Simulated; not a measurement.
# Br5Pt, r2SCAN: a self-consistent calculation at fixed positions

Program: an electronic-structure code (development build), plane waves with its own PAW datasets. The system is an isolated atom, molecule or cluster in a periodic box.

## Input

Lengths are in Å, energies in eV and positions fractional. Keys for the starting density, mixing and convergence are left out.

```yaml
crystal:
  lattice:
    - [15.879825, 0.0, 0.0]
    - [0.0, 15.879825, 0.0]
    - [0.0, 0.0, 15.879825]
  atoms:
    - { symbol: Br, position: [0.5, 0.5, 0.5] }
    - { symbol: Pt, position: [0.5, 0.350298989, 0.5] }
    - { symbol: Br, position: [0.649701011, 0.350298989, 0.5] }
    - { symbol: Br, position: [0.350298989, 0.350298989, 0.5] }
    - { symbol: Br, position: [0.5, 0.350298989, 0.649701011] }
    - { symbol: Br, position: [0.5, 0.350298989, 0.350298989] }
kpoints:
  mp_grid: { grid: [1, 1, 1], shift: [0.0, 0.0, 0.0] }
magnetization:
  spin_polarized: false
scf:
  occupations: { method: fermi_dirac }
  lower_state_search: "off"
hamiltonian:
  pseudopotentials: { kind: paw }
  xc: r2scan
basis:
  ecutwfc: 500
```

## Result

- Free energy: -26500.6434 eV per cell, -4416.7739 eV per atom (its zero depends on the PAW datasets)
- Energy extrapolated to zero smearing: -26500.5087 eV per cell
- Valence electrons: 53
- k-points at the start of the run: 1
- Spin: not polarised

Electrons near each atom are the smooth valence density's integral over a sphere (radii in Å: Br 1.40, Pt 1.40). The spheres may overlap, only waves up to 11 Å⁻¹ are summed, and the values aren't ionic charges.

| Atom | Electrons |
|---|---|
| Br 1 | 6.03 |
| Pt 2 | 17.19 |
| Br 3 | 6.07 |
| Br 4 | 6.07 |
| Br 5 | 6.07 |
| Br 6 | 6.07 |

Long-wave Fourier components of the smooth valence density, as its integral over the cell times exp(-iG·r), in electrons:

| h k l | d, Å | Re | Im |
|---|---|---|---|
| 0 0 1 | 15.880 | -45.9 | 0.00 |
| 0 1 0 | 15.880 | -33.2 | -36.1 |
| 1 0 0 | 15.880 | -45.9 | 0.00 |
| 0 1 1 | 11.229 | 29.0 | 30.8 |
| 0 1 -1 | 11.229 | 29.0 | 30.8 |
| 1 0 1 | 11.229 | 39.2 | 0.00 |
| 1 0 -1 | 11.229 | 39.2 | 0.00 |
| 1 1 0 | 11.229 | 29.0 | 30.8 |
| 1 -1 0 | 11.229 | 29.0 | -30.8 |
| 1 1 1 | 9.168 | -25.1 | -25.7 |
| 1 1 -1 | 9.168 | -25.1 | -25.7 |
| 1 -1 1 | 9.168 | -25.1 | 25.7 |
| 1 -1 -1 | 9.168 | -25.1 | 25.7 |
| 0 0 2 | 7.940 | 31.0 | 0.00 |

This state isn't known to be the ground state.
